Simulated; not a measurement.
# Ba4W2O12Fe2, PBE +U: a self-consistent calculation at fixed positions

Program: an electronic-structure code (development build), plane waves with its own PAW datasets. The cell matches entry 1533031 of the Crystallography Open Database, at 0.976 times its volume per atom.

## Input

Lengths are in Å, energies in eV and positions fractional. Keys for the starting density, mixing and convergence are left out.

```yaml
crystal:
  lattice:
    - [0.0, 8.06925911, 8.06925911]
    - [4.03462955, 0.0, 4.03462955]
    - [4.03462955, 4.03462955, 0.0]
  atoms:
    - { symbol: Ba, position: [0.125, 0.25, 0.25] }
    - { symbol: Ba, position: [0.625, 0.25, 0.25] }
    - { symbol: Ba, position: [0.375, 0.75, 0.75] }
    - { symbol: Ba, position: [0.875, 0.75, 0.75] }
    - { symbol: W, position: [0.0, 0.0, 0.0], spin: 1.0 }
    - { symbol: W, position: [0.5, 0.0, 0.0], spin: -1.0 }
    - { symbol: O, position: [0.3841, 0.2318, 0.2318] }
    - { symbol: O, position: [0.8841, 0.2318, 0.2318] }
    - { symbol: O, position: [0.1159, 0.7682, 0.2318] }
    - { symbol: O, position: [0.6159, 0.7682, 0.2318] }
    - { symbol: O, position: [0.1159, 0.7682, 0.7682] }
    - { symbol: O, position: [0.6159, 0.7682, 0.7682] }
    - { symbol: O, position: [0.3841, 0.2318, 0.7682] }
    - { symbol: O, position: [0.8841, 0.2318, 0.7682] }
    - { symbol: O, position: [0.1159, 0.2318, 0.7682] }
    - { symbol: O, position: [0.6159, 0.2318, 0.7682] }
    - { symbol: O, position: [0.3841, 0.7682, 0.2318] }
    - { symbol: O, position: [0.8841, 0.7682, 0.2318] }
    - { symbol: Fe, position: [0.25, 0.5, 0.5], spin: 4.0 }
    - { symbol: Fe, position: [0.75, 0.5, 0.5], spin: -4.0 }
kpoints:
  mp_grid: { grid: [2, 4, 4], shift: [0.5, 0.0, 0.0] }
magnetization:
  spin_polarized: true
scf:
  occupations: { method: fermi_dirac }
hamiltonian:
  pseudopotentials: { kind: paw }
  xc: pbe
  hubbard:
    projectors: all-electron-ortho-atomic
    sites: [{ species: Fe, l: d, u_eff: 5.65 }]
basis:
  ecutwfc: 420
```

## Result

- Free energy: -60352.0526 eV per cell, -3017.6026 eV per atom (its zero depends on the PAW datasets)
- Energy extrapolated to zero smearing: -60352.0526 eV per cell
- Valence electrons: 172
- k-points at the start of the run: 16 (the crystal's symmetry wasn't imposed)
- Spin: collinear
- Total spin moment of the cell: about 0.0 μB

Electrons near each atom are the smooth valence density's integral over a sphere (radii in Å: Ba 1.40, W 1.40, O 0.95, Fe 1.40). The spheres may overlap, only waves up to 11 Å⁻¹ are summed, and the values aren't ionic charges. The spin moments are the program's own, from other spheres that don't overlap.

| Atom | Electrons | Spin moment, μB |
|---|---|---|
| Ba 1 | 7.42 | 0.00 |
| Ba 2 | 7.42 | 0.00 |
| Ba 3 | 7.42 | 0.00 |
| Ba 4 | 7.42 | 0.00 |
| W 5 | 14.13 | 0.00 |
| W 6 | 14.13 | 0.00 |
| O 7 | 5.80 | 0.02 |
| O 8 | 5.80 | -0.02 |
| O 9 | 5.79 | 0.02 |
| O 10 | 5.79 | -0.02 |
| O 11 | 5.80 | 0.02 |
| O 12 | 5.80 | -0.02 |
| O 13 | 5.79 | 0.02 |
| O 14 | 5.79 | -0.02 |
| O 15 | 5.80 | 0.02 |
| O 16 | 5.80 | -0.02 |
| O 17 | 5.80 | 0.02 |
| O 18 | 5.80 | -0.02 |
| Fe 19 | 15.26 | 3.50 |
| Fe 20 | 15.26 | -3.50 |

Long-wave Fourier components of the smooth valence density, as its integral over the cell times exp(-iG·r), in electrons:

| h k l | d, Å | Re | Im |
|---|---|---|---|
| 2 0 0 | 4.659 | 0.78 | 0.00 |
| 2 1 1 | 4.659 | 0.72 | 0.00 |
| 0 0 1 | 4.659 | 0.78 | 0.00 |
| 0 1 0 | 4.659 | 0.72 | 0.00 |
| 2 0 1 | 4.035 | 44.4 | 0.00 |
| 2 1 0 | 4.035 | 44.5 | 0.00 |
| 0 1 1 | 4.035 | 44.5 | 0.00 |
| 4 1 1 | 2.853 | 31.2 | 0.00 |
| 2 0 -1 | 2.853 | 31.1 | 0.00 |
| 2 -1 0 | 2.853 | 31.3 | 0.00 |
| 2 1 2 | 2.853 | 31.3 | 0.00 |
| 2 2 1 | 2.853 | 31.5 | 0.00 |
| 0 1 -1 | 2.853 | 31.2 | 0.00 |
| 4 0 1 | 2.433 | -10.5 | 0.00 |

This state isn't known to be the ground state.
